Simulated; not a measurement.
# Bi4O10Ge2, a composed functional: a self-consistent calculation at fixed positions

Program: an electronic-structure code (development build), plane waves with its own PAW datasets. The cell is a slab in vacuum. It was generated, and needn't be a real material.

## Input

Lengths are in Å, energies in eV and positions fractional. Keys for the starting density, mixing and convergence are left out.

```yaml
crystal:
  lattice:
    - [8.088309, 0.0, 0.0]
    - [0.012456, 5.253325, 0.0]
    - [0.0, 0.0, 21.21950682]
  atoms:
    - { symbol: Bi, position: [0.283677, 0.752515, 0.44191244] }
    - { symbol: Bi, position: [0.556994, 0.240123, 0.50283015] }
    - { symbol: Bi, position: [0.491565, 0.725216, 0.59942519] }
    - { symbol: Bi, position: [0.184802, 0.255577, 0.58103348] }
    - { symbol: O, position: [0.888975, 0.447533, 0.48792809] }
    - { symbol: O, position: [0.971881, 0.965447, 0.43788337] }
    - { symbol: O, position: [0.182448, 0.340294, 0.41380756] }
    - { symbol: O, position: [0.66652, 0.84728, 0.51613296] }
    - { symbol: O, position: [0.618866, 0.336655, 0.59458595] }
    - { symbol: O, position: [0.053587, 0.81305, 0.56802726] }
    - { symbol: Ge, position: [0.881391, 0.770374, 0.51022642] }
    - { symbol: Ge, position: [0.980574, 0.254951, 0.4231847] }
    - { symbol: O, position: [0.389179, 0.559061, 0.53234517] }
    - { symbol: O, position: [0.45376, 0.99844, 0.40781463] }
    - { symbol: O, position: [0.505308, 0.488561, 0.40057481] }
    - { symbol: O, position: [0.373644, 0.036881, 0.52606177] }
kpoints:
  mp_grid: { grid: [3, 4, 1], shift: [0.0, 0.0, 0.0] }
magnetization:
  spin_polarized: false
scf:
  occupations: { method: fermi_dirac, width: 0.0289 }
  lower_state_search: "off"
hamiltonian:
  pseudopotentials: { kind: paw }
  xc: { exchange: { slater: 0.33, rpbe: 0.67 }, correlation: lyp }
efield:
  axis: 3
  dipole_correction: true
basis:
  ecutwfc: 420
```

## Result

- Free energy: -63157.8545 eV per cell, -3947.3659 eV per atom (its zero depends on the PAW datasets)
- Energy extrapolated to zero smearing: -63157.8353 eV per cell
- Valence electrons: 148
- k-points at the start of the run: 7
- Spin: not polarised

Electrons near each atom are the smooth valence density's integral over a sphere (radii in Å: Bi 1.40, O 0.95, Ge 1.40). The spheres may overlap, only waves up to 11 Å⁻¹ are summed, and the values aren't ionic charges.

| Atom | Electrons |
|---|---|
| Bi 1 | 12.78 |
| Bi 2 | 13.18 |
| Bi 3 | 13.04 |
| Bi 4 | 12.61 |
| O 5 | 5.74 |
| O 6 | 5.90 |
| O 7 | 5.64 |
| O 8 | 5.70 |
| O 9 | 5.59 |
| O 10 | 5.53 |
| Ge 11 | 14.07 |
| Ge 12 | 14.98 |
| O 13 | 5.85 |
| O 14 | 5.48 |
| O 15 | 5.29 |
| O 16 | 5.81 |

Long-wave Fourier components of the smooth valence density, as its integral over the cell times exp(-iG·r), in electrons:

| h k l | d, Å | Re | Im |
|---|---|---|---|
| 0 0 1 | 21.220 | -134 | 1.20 |
| 0 0 2 | 10.610 | 96.8 | -1.13 |
| 1 0 0 | 8.088 | -10.2 | -13.7 |
| 1 0 1 | 7.558 | 6.17 | 2.01 |
| 1 0 -1 | 7.558 | 9.42 | 19.4 |
| 0 0 3 | 7.073 | -49.8 | -0.25 |
| 1 0 2 | 6.432 | 0.86 | 12.1 |
| 1 0 -2 | 6.432 | -4.92 | -17.4 |
| 1 0 3 | 5.324 | -6.83 | -24.4 |
| 1 0 -3 | 5.324 | 0.03 | 8.87 |
| 0 0 4 | 5.305 | 7.99 | 1.64 |
| 0 1 0 | 5.253 | -0.36 | -0.46 |
| 0 1 1 | 5.099 | -5.79 | -1.95 |
| 0 1 -1 | 5.099 | 4.70 | 1.03 |

This state isn't known to be the ground state.
